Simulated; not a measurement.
# Rh4Si4, r2SCAN: a self-consistent calculation at fixed positions

Program: an electronic-structure code (development build), plane waves with its own PAW datasets. The cell is strained, with displaced atoms. It was generated, and needn't be a real material.

## Input

Lengths are in Å, energies in eV and positions fractional. Keys for the starting density, mixing and convergence are left out.

```yaml
crystal:
  lattice:
    - [4.595849, -0.015497, 0.019368]
    - [-0.01543, 4.587725, -0.00676]
    - [2.193285, -0.014692, 5.009231]
  atoms:
    - { symbol: Rh, position: [0.129013, 0.888385, 0.127191] }
    - { symbol: Rh, position: [0.319521, 0.310367, 0.373119] }
    - { symbol: Rh, position: [0.779348, 0.153233, 0.875302] }
    - { symbol: Rh, position: [0.802766, 0.692924, 0.562554] }
    - { symbol: Si, position: [0.165252, 0.883229, 0.653494] }
    - { symbol: Si, position: [0.304096, 0.370658, 0.875966] }
    - { symbol: Si, position: [0.752199, 0.13398, 0.416843] }
    - { symbol: Si, position: [0.722021, 0.646772, 0.146504] }
kpoints:
  mp_grid: { grid: [4, 4, 4], shift: [0.0, 0.0, 0.0] }
magnetization:
  spin_polarized: false
scf:
  occupations: { method: fermi_dirac }
  lower_state_search: "off"
hamiltonian:
  pseudopotentials: { kind: paw }
  xc: r2scan
basis:
  ecutwfc: 500
```

## Result

- Free energy: -28219.0432 eV per cell, -3527.3804 eV per atom (its zero depends on the PAW datasets)
- Energy extrapolated to zero smearing: -28219.0153 eV per cell
- Valence electrons: 84
- k-points at the start of the run: 36
- Spin: not polarised

Electrons near each atom are the smooth valence density's integral over a sphere (radii in Å: Rh 1.40, Si 1.40). The spheres may overlap, only waves up to 11 Å⁻¹ are summed, and the values aren't ionic charges.

| Atom | Electrons |
|---|---|
| Rh 1 | 17.03 |
| Rh 2 | 16.72 |
| Rh 3 | 16.80 |
| Rh 4 | 17.00 |
| Si 5 | 4.47 |
| Si 6 | 3.52 |
| Si 7 | 4.46 |
| Si 8 | 3.97 |

Long-wave Fourier components of the smooth valence density, as the integral over the cell of the density times exp(-iG·r), in electrons:

| h k l | d, Å | Re | Im |
|---|---|---|---|
| 0 0 1 | 5.000 | -3.43 | -4.32 |
| 0 1 0 | 4.588 | 8.85 | -2.32 |
| 1 0 0 | 4.202 | 10.4 | 4.42 |
| 1 0 1 | 4.149 | -17.3 | -0.09 |
| 0 1 -1 | 3.385 | 14.7 | -4.04 |
| 0 1 1 | 3.375 | 15.7 | -3.53 |
| 1 -1 0 | 3.106 | 13.6 | -11.3 |
| 1 1 0 | 3.091 | 3.13 | 11.8 |
| 1 -1 1 | 3.089 | -29.0 | -5.57 |
| 1 1 1 | 3.066 | 29.0 | -2.16 |
| 1 0 -1 | 2.720 | 25.4 | -1.75 |
| 1 0 2 | 2.677 | 0.89 | -4.57 |
| 0 0 2 | 2.500 | 5.84 | 2.64 |
| 1 -1 -1 | 2.341 | -6.57 | 11.6 |

This state isn't known to be the ground state.
